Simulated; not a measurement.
# N8Be4Si4, a composed functional: a self-consistent calculation at fixed positions

Program: an electronic-structure code (development build), plane waves with its own PAW datasets. The cell is strained, with displaced atoms. It was generated, and needn't be a real material.

## Input

Lengths are in Å, energies in eV and positions fractional. Keys for the starting density, mixing and convergence are left out.

```yaml
crystal:
  lattice:
    - [5.049795, -0.00016, 0.008956]
    - [-0.000185, 5.909405, 0.061815]
    - [0.00841, 0.050273, 4.676104]
  atoms:
    - { symbol: "N", position: [0.083069, 0.120919, 0.366488] }
    - { symbol: "N", position: [0.932671, 0.876033, 0.875696] }
    - { symbol: "N", position: [0.426191, 0.631032, 0.869766] }
    - { symbol: "N", position: [0.591142, 0.367199, 0.387924] }
    - { symbol: Be, position: [0.085521, 0.621455, 0.011796] }
    - { symbol: Be, position: [0.914007, 0.370252, 0.501736] }
    - { symbol: Be, position: [0.415074, 0.132332, 0.507728] }
    - { symbol: Be, position: [0.59278, 0.879971, 0.00697] }
    - { symbol: "N", position: [0.085977, 0.619445, 0.371596] }
    - { symbol: "N", position: [0.912686, 0.374873, 0.878125] }
    - { symbol: "N", position: [0.419834, 0.127523, 0.87768] }
    - { symbol: "N", position: [0.579451, 0.867245, 0.388351] }
    - { symbol: Si, position: [0.09455, 0.112784, 0.00269] }
    - { symbol: Si, position: [0.919815, 0.868546, 0.509715] }
    - { symbol: Si, position: [0.412009, 0.628131, 0.508619] }
    - { symbol: Si, position: [0.585697, 0.376611, 0.99962] }
kpoints:
  mp_grid: { grid: [4, 3, 4], shift: [0.5, 0.0, 0.5] }
magnetization:
  spin_polarized: false
scf:
  occupations: { method: fermi_dirac, width: 0.0565 }
  lower_state_search: "off"
hamiltonian:
  pseudopotentials: { kind: paw }
  xc: { exchange: r2scan, correlation: pbesol }
basis:
  ecutwfc: 500
```

## Result

- Free energy: -6051.1769 eV per cell, -378.1986 eV per atom (its zero depends on the PAW datasets)
- Energy extrapolated to zero smearing: -6051.1769 eV per cell
- Valence electrons: 64
- k-points at the start of the run: 24
- Spin: not polarised

Electrons near each atom are the smooth valence density's integral over a sphere (radii in Å: N 1.02, Be 1.31, Si 1.40). The spheres may overlap, only waves up to 11 Å⁻¹ are summed, and the values aren't ionic charges.

| Atom | Electrons |
|---|---|
| N 1 | 5.31 |
| N 2 | 5.36 |
| N 3 | 5.32 |
| N 4 | 5.25 |
| Be 5 | 3.20 |
| Be 6 | 3.24 |
| Be 7 | 3.21 |
| Be 8 | 2.99 |
| N 9 | 5.30 |
| N 10 | 5.25 |
| N 11 | 5.32 |
| N 12 | 5.28 |
| Si 13 | 5.49 |
| Si 14 | 5.21 |
| Si 15 | 5.50 |
| Si 16 | 5.21 |

Long-wave Fourier components of the smooth valence density, as the integral over the cell of the density times exp(-iG·r), in electrons:

| h k l | d, Å | Re | Im |
|---|---|---|---|
| 0 1 0 | 5.908 | 0.12 | 0.14 |
| 1 0 0 | 5.050 | 0.01 | -0.10 |
| 0 0 1 | 4.675 | -0.25 | 0.42 |
| 1 -1 0 | 3.839 | 1.41 | -0.72 |
| 1 1 0 | 3.838 | 2.43 | -0.65 |
| 0 1 1 | 3.705 | 0.03 | -2.15 |
| 0 1 -1 | 3.629 | 0.60 | -1.99 |
| 1 0 1 | 3.437 | 0.31 | -1.06 |
| 1 0 -1 | 3.425 | 0.90 | 0.49 |
| 1 1 1 | 2.991 | 0.04 | -0.34 |
| 1 -1 -1 | 2.983 | 0.05 | -1.30 |
| 0 2 0 | 2.954 | -0.59 | -0.04 |
| 1 -1 1 | 2.951 | 0.44 | -0.84 |
| 1 1 -1 | 2.943 | 0.13 | -1.04 |

This state isn't known to be the ground state.
